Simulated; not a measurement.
# Yb2Os2Si2Co3B2, a composed functional: a self-consistent calculation at fixed positions

Program: an electronic-structure code (development build), plane waves with its own PAW datasets. The cell is a stack of two films. It was generated, and needn't be a real material.

## Input

Lengths are in Å, energies in eV and positions fractional. Keys for the starting density, mixing and convergence are left out.

```yaml
crystal:
  lattice:
    - [5.396238, -0.030905, -0.015059]
    - [-2.621715, 4.748926, 0.118165]
    - [-0.020199, 0.169734, 7.160949]
  atoms:
    - { symbol: Yb, position: [0.305178, 0.473162, 0.083464] }
    - { symbol: Os, position: [0.770213, 0.428343, 0.3437] }
    - { symbol: Os, position: [0.314606, 0.98036, 0.332249] }
    - { symbol: Si, position: [0.905634, 0.835231, 0.09984] }
    - { symbol: Si, position: [0.690789, 0.120945, 0.117799] }
    - { symbol: Co, position: [0.642112, 0.788054, 0.628782] }
    - { symbol: Co, position: [0.641561, 0.235212, 0.615946] }
    - { symbol: Co, position: [0.130161, 0.264013, 0.639828] }
    - { symbol: Yb, position: [0.121792, 0.770069, 0.816516] }
    - { symbol: B, position: [0.493549, 0.407866, 0.795086] }
    - { symbol: B, position: [0.751955, 0.048421, 0.843972] }
kpoints:
  mp_grid: { grid: [4, 4, 3], shift: [0.5, 0.5, 0.5] }
magnetization:
  spin_polarized: false
scf:
  occupations: { method: fermi_dirac }
  lower_state_search: "off"
hamiltonian:
  pseudopotentials: { kind: paw }
  xc: { exchange: { rpbe: 0.47, pbe: 0.53 }, correlation: lyp }
basis:
  ecutwfc: 420
```

## Result

- Free energy: -67304.7046 eV per cell, -6118.6095 eV per atom (its zero depends on the PAW datasets)
- Energy extrapolated to zero smearing: -67304.4582 eV per cell
- Valence electrons: 145
- k-points at the start of the run: 24
- Spin: not polarised

Electrons near each atom are the smooth valence density's integral over a sphere (radii in Å: Yb 1.40, Os 1.40, Si 1.40, Co 1.39, B 1.15). The spheres may overlap, only waves up to 11 Å⁻¹ are summed, and the values aren't ionic charges.

| Atom | Electrons |
|---|---|
| Yb 1 | 22.16 |
| Os 2 | 15.12 |
| Os 3 | 14.83 |
| Si 4 | 3.65 |
| Si 5 | 4.03 |
| Co 6 | 16.65 |
| Co 7 | 17.41 |
| Co 8 | 16.53 |
| Yb 9 | 22.20 |
| B 10 | 2.76 |
| B 11 | 2.79 |

Long-wave Fourier components of the smooth valence density, as its integral over the cell times exp(-iG·r), in electrons:

| h k l | d, Å | Re | Im |
|---|---|---|---|
| 0 0 1 | 7.155 | -13.1 | 19.9 |
| 0 1 0 | 4.730 | -9.22 | -4.04 |
| 1 0 0 | 4.709 | -5.31 | -13.9 |
| 1 -1 0 | 4.666 | -7.27 | -4.30 |
| 0 1 1 | 4.034 | -25.0 | 27.8 |
| 1 0 1 | 3.966 | 4.62 | -16.5 |
| 1 -1 -1 | 3.960 | 13.0 | 7.93 |
| 1 0 -1 | 3.901 | 11.9 | -38.7 |
| 0 1 -1 | 3.863 | -5.37 | 5.68 |
| 1 -1 1 | 3.858 | 0.97 | 12.2 |
| 0 0 2 | 3.578 | -16.0 | -24.6 |
| 0 1 2 | 2.920 | -33.0 | 2.00 |
| 1 -1 -2 | 2.879 | -35.1 | 46.2 |
| 1 0 2 | 2.874 | -5.22 | 20.2 |

This state isn't known to be the ground state.
